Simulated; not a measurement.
# Cu2La2Se2O2, r2SCAN +U: a self-consistent calculation at fixed positions

Program: an electronic-structure code (development build), plane waves with its own PAW datasets. The cell matches entry 1532344 of the Crystallography Open Database, at 1.012 times its volume per atom.

## Input

Lengths are in Å, energies in eV and positions fractional. Keys for the starting density, mixing and convergence are left out.

```yaml
crystal:
  lattice:
    - [4.08370401, 0.0, 0.0]
    - [0.0, 4.08370401, 0.0]
    - [0.0, 0.0, 8.83337252]
  atoms:
    - { symbol: Cu, position: [0.25, 0.75, 0.5] }
    - { symbol: Cu, position: [0.75, 0.25, 0.5] }
    - { symbol: La, position: [0.25, 0.25, 0.1398] }
    - { symbol: La, position: [0.75, 0.75, 0.8602] }
    - { symbol: Se, position: [0.25, 0.25, 0.6698] }
    - { symbol: Se, position: [0.75, 0.75, 0.3302] }
    - { symbol: O, position: [0.25, 0.75, 0.0] }
    - { symbol: O, position: [0.75, 0.25, 0.0] }
kpoints:
  mp_grid: { grid: [5, 5, 2], shift: [0.5, 0.5, 0.5] }
magnetization:
  spin_polarized: true
scf:
  occupations: { method: fermi_dirac }
hamiltonian:
  pseudopotentials: { kind: paw }
  xc: r2scan
  hubbard:
    projectors: all-electron-ortho-atomic
    sites: [{ species: Cu, l: d, u_eff: 4.37 }]
basis:
  ecutwfc: 500
```

## Result

- Free energy: -37897.2813 eV per cell, -4737.1602 eV per atom (its zero depends on the PAW datasets)
- Energy extrapolated to zero smearing: -37897.2813 eV per cell
- Valence electrons: 104
- k-points at the start of the run: 6
- Spin: collinear, with every site's spin moment under 0.01 μB

Electrons near each atom are the smooth valence density's integral over a sphere (radii in Å: Cu 1.40, La 1.40, Se 1.40, O 0.95). The spheres may overlap, only waves up to 11 Å⁻¹ are summed, and the values aren't ionic charges.

| Atom | Electrons |
|---|---|
| Cu 1 | 18.49 |
| Cu 2 | 18.49 |
| La 3 | 8.25 |
| La 4 | 8.25 |
| Se 5 | 15.21 |
| Se 6 | 15.21 |
| O 7 | 5.76 |
| O 8 | 5.76 |

Long-wave Fourier components of the smooth valence density, as its integral over the cell times exp(-iG·r), in electrons:

| h k l | d, Å | Re | Im |
|---|---|---|---|
| 0 0 1 | 8.833 | -27.5 | 0.00 |
| 0 0 2 | 4.417 | 27.6 | 0.00 |
| 0 1 1 | 3.707 | 13.3 | 0.00 |
| 0 1 -1 | 3.707 | -13.3 | 0.00 |
| 1 0 1 | 3.707 | 13.3 | 0.00 |
| 1 0 -1 | 3.707 | -13.3 | 0.00 |
| 0 1 2 | 2.998 | -26.4 | 0.00 |
| 0 1 -2 | 2.998 | 26.4 | 0.00 |
| 1 0 2 | 2.998 | -26.4 | 0.00 |
| 1 0 -2 | 2.998 | 26.4 | 0.00 |
| 0 0 3 | 2.945 | -5.27 | 0.00 |
| 1 1 0 | 2.888 | 8.94 | 0.00 |
| 1 -1 0 | 2.888 | -8.94 | 0.00 |
| 1 1 1 | 2.745 | -13.9 | 0.00 |

This state isn't known to be the ground state.
